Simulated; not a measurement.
# C2H6, B3LYP5: a self-consistent calculation at fixed positions

Program: an electronic-structure code (development build), plane waves with its own PAW datasets. The system is an isolated atom, molecule or cluster in a periodic box.

## Input

Lengths are in Å, energies in eV and positions fractional. Keys for the starting density, mixing and convergence are left out.

```yaml
crystal:
  lattice:
    - [14.912182, 0.0, 0.0]
    - [0.0, 14.677271, 0.0]
    - [0.0, 0.0, 14.443704]
  atoms:
    - { symbol: C, position: [0.456534148, 0.474454233, 0.489570387] }
    - { symbol: C, position: [0.542626862, 0.526149805, 0.510942849] }
    - { symbol: H, position: [0.448757698, 0.467869708, 0.415154752] }
    - { symbol: H, position: [0.402112316, 0.511934348, 0.516651407] }
    - { symbol: H, position: [0.458212957, 0.408548155, 0.521409197] }
    - { symbol: H, position: [0.539331456, 0.591451845, 0.479445996] }
    - { symbol: H, position: [0.548271979, 0.532420998, 0.584845248] }
    - { symbol: H, position: [0.597887684, 0.487084619, 0.485281822] }
kpoints:
  mp_grid: { grid: [1, 1, 1], shift: [0, 0, 0] }
magnetization:
  spin_polarized: false
scf:
  occupations: { method: gaussian, width: 0.1019 }
hamiltonian:
  pseudopotentials: { kind: paw }
  xc: b3lyp5
basis:
  ecutwfc: 420
```

## Result

- Free energy: -600.6257 eV per cell, -75.0782 eV per atom (its zero depends on the PAW datasets)
- Valence electrons: 14
- k-points at the start of the run: 1
- Spin: not polarised

Electrons near each atom are the smooth valence density's integral over a sphere (radii in Å: C 1.06, H 0.66). The spheres may overlap, only waves up to 11 Å⁻¹ are summed, and the values aren't ionic charges.

| Atom | Electrons |
|---|---|
| C 1 | 4.70 |
| C 2 | 4.71 |
| H 3 | 0.89 |
| H 4 | 0.93 |
| H 5 | 0.91 |
| H 6 | 0.92 |
| H 7 | 0.91 |
| H 8 | 0.91 |

Long-wave Fourier components of the smooth valence density, as its integral over the cell times exp(-iG·r), in electrons:

| h k l | d, Å | Re | Im |
|---|---|---|---|
| 1 0 0 | 14.912 | -12.9 | -0.05 |
| 0 1 0 | 14.677 | -13.3 | 0.01 |
| 0 0 1 | 14.444 | -13.4 | 0.03 |
| 1 1 0 | 10.460 | 11.6 | 0.03 |
| 1 -1 0 | 10.460 | 12.9 | 0.06 |
| 1 0 1 | 10.375 | 12.1 | 0.02 |
| 1 0 -1 | 10.375 | 12.6 | 0.07 |
| 0 1 1 | 10.295 | 12.5 | -0.04 |
| 0 1 -1 | 10.295 | 12.8 | 0.02 |
| 1 1 1 | 8.472 | -10.7 | -0.01 |
| 1 1 -1 | 8.472 | -11.5 | -0.06 |
| 1 -1 1 | 8.472 | -12.2 | -0.03 |
| 1 -1 -1 | 8.472 | -12.4 | -0.08 |
| 2 0 0 | 7.456 | 10.0 | 0.08 |

This state isn't known to be the ground state.
